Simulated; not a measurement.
# V2As2, r2SCAN: a self-consistent calculation at fixed positions

Program: an electronic-structure code (development build), plane waves with its own PAW datasets. The cell is a known structure type with other elements put in, at an estimated volume. It was generated, and needn't be a real material.

## Input

Lengths are in Å, energies in eV and positions fractional. Keys for the starting density, mixing and convergence are left out.

```yaml
crystal:
  lattice:
    - [5.18386883, 2.59193442, 2.59193442]
    - [2.59193442, 5.18386883, 2.59193442]
    - [2.59193442, 2.59193442, 5.18386883]
  atoms:
    - { symbol: V, position: [0.0, 0.0, 0.0], spin: 2.0 }
    - { symbol: V, position: [0.5, 0.5, 0.5], spin: -2.0 }
    - { symbol: As, position: [0.25, 0.25, 0.25] }
    - { symbol: As, position: [0.75, 0.75, 0.75] }
kpoints:
  mp_grid: { grid: [6, 6, 6], shift: [0.0, 0.0, 0.0] }
magnetization:
  spin_polarized: true
scf:
  occupations: { method: fermi_dirac }
hamiltonian:
  pseudopotentials: { kind: paw }
  xc: r2scan
basis:
  ecutwfc: 500
```

## Result

- Free energy: -15565.0178 eV per cell, -3891.2544 eV per atom (its zero depends on the PAW datasets)
- Energy extrapolated to zero smearing: -15564.9595 eV per cell
- Valence electrons: 56
- k-points at the start of the run: 112 (the crystal's symmetry wasn't imposed)
- Spin: collinear
- Total spin moment of the cell: about 0.0 μB

Electrons near each atom are the smooth valence density's integral over a sphere (radii in Å: V 1.40, As 1.40). The spheres may overlap, only waves up to 11 Å⁻¹ are summed, and the values aren't ionic charges. The spin moments are the program's own, from other spheres that don't overlap.

| Atom | Electrons | Spin moment, μB |
|---|---|---|
| V 1 | 12.07 | 1.93 |
| V 2 | 12.07 | -1.93 |
| As 3 | 14.33 | 0.00 |
| As 4 | 14.33 | 0.00 |

Long-wave Fourier components of the smooth valence density, as the integral over the cell of the density times exp(-iG·r), in electrons:

| h k l | d, Å | Re | Im |
|---|---|---|---|
| 2 2 2 | 2.993 | -3.54 | 0.00 |
| 0 1 1 | 2.993 | -3.58 | 0.00 |
| 1 1 0 | 2.993 | -3.56 | 0.00 |
| 1 0 1 | 2.993 | -3.56 | 0.00 |
| 1 2 1 | 2.592 | 33.0 | 0.00 |
| 1 1 2 | 2.592 | 33.0 | 0.00 |
| 2 1 1 | 2.592 | 32.8 | 0.00 |
| 2 3 3 | 1.833 | 23.3 | 0.00 |
| 3 3 2 | 1.833 | 23.3 | 0.00 |
| 3 2 3 | 1.833 | 23.3 | 0.00 |
| 0 1 -1 | 1.833 | 23.3 | 0.00 |
| 1 0 -1 | 1.833 | 23.3 | 0.00 |
| 1 -1 0 | 1.833 | 23.3 | 0.00 |
| 3 4 3 | 1.563 | -2.43 | 0.00 |

This state isn't known to be the ground state.
